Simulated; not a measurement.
# Ta2H4, a composed functional: a self-consistent calculation at fixed positions

Program: an electronic-structure code (development build), plane waves with its own PAW datasets. The cell is a known structure type with other elements put in, at an estimated volume. It was generated, and needn't be a real material.

## Input

Lengths are in Å, energies in eV and positions fractional. Keys for the starting density, mixing and convergence are left out.

```yaml
crystal:
  lattice:
    - [4.612561, 0.0, 0.0]
    - [0.0, 4.612561, 0.0]
    - [0.0, 0.0, 3.05411]
  atoms:
    - { symbol: Ta, position: [0.0, 0.0, 0.0] }
    - { symbol: Ta, position: [0.5, 0.5, 0.5] }
    - { symbol: H, position: [0.3051, 0.3051, 0.0] }
    - { symbol: H, position: [0.1949, 0.8051, 0.5] }
    - { symbol: H, position: [0.6949, 0.6949, 0.0] }
    - { symbol: H, position: [0.8051, 0.1949, 0.5] }
kpoints:
  mp_grid: { grid: [3, 3, 4], shift: [0, 0, 0] }
magnetization:
  spin_polarized: false
scf:
  occupations: { method: fermi_dirac }
hamiltonian:
  pseudopotentials: { kind: paw }
  xc: { exchange: pbesol, correlation: pbesol, exx: { coeff: 0.086 } }
basis:
  ecutwfc: 420
```

## Result

The hybrid ran on the mesh above. Its free energy and density were then corrected to a 4×4×6 mesh, by adding the change that a PBEsol run showed between the two meshes.

- Free energy: -19697.0999 eV per cell, -3282.8500 eV per atom (its zero depends on the PAW datasets)
- Valence electrons: 30
- k-points at the start of the run: 9
- Spin: not polarised

Electrons near each atom are the smooth valence density's integral over a sphere (radii in Å: Ta 1.40, H 0.66). The spheres may overlap, only waves up to 11 Å⁻¹ are summed, and the values aren't ionic charges.

| Atom | Electrons |
|---|---|
| Ta 1 | 10.99 |
| Ta 2 | 10.99 |
| H 3 | 0.70 |
| H 4 | 0.70 |
| H 5 | 0.70 |
| H 6 | 0.70 |

Long-wave Fourier components of the smooth valence density, as its integral over the cell times exp(-iG·r), in electrons:

| h k l | d, Å | Re | Im |
|---|---|---|---|
| 1 1 0 | 3.262 | 14.5 | 0.00 |
| 1 -1 0 | 3.262 | 14.5 | 0.00 |
| 0 1 1 | 2.546 | 9.42 | 0.00 |
| 0 1 -1 | 2.546 | 9.42 | 0.00 |
| 1 0 1 | 2.546 | 9.42 | 0.00 |
| 1 0 -1 | 2.546 | 9.42 | 0.00 |
| 0 2 0 | 2.306 | 7.49 | 0.00 |
| 2 0 0 | 2.306 | 7.49 | 0.00 |
| 1 1 1 | 2.229 | -1.72 | 0.00 |
| 1 1 -1 | 2.229 | -1.72 | 0.00 |
| 1 -1 1 | 2.229 | 1.72 | 0.00 |
| 1 -1 -1 | 2.229 | 1.72 | 0.00 |
| 1 2 0 | 2.063 | 1.08 | 0.00 |
| 1 -2 0 | 2.063 | -1.08 | 0.00 |

This state isn't known to be the ground state.
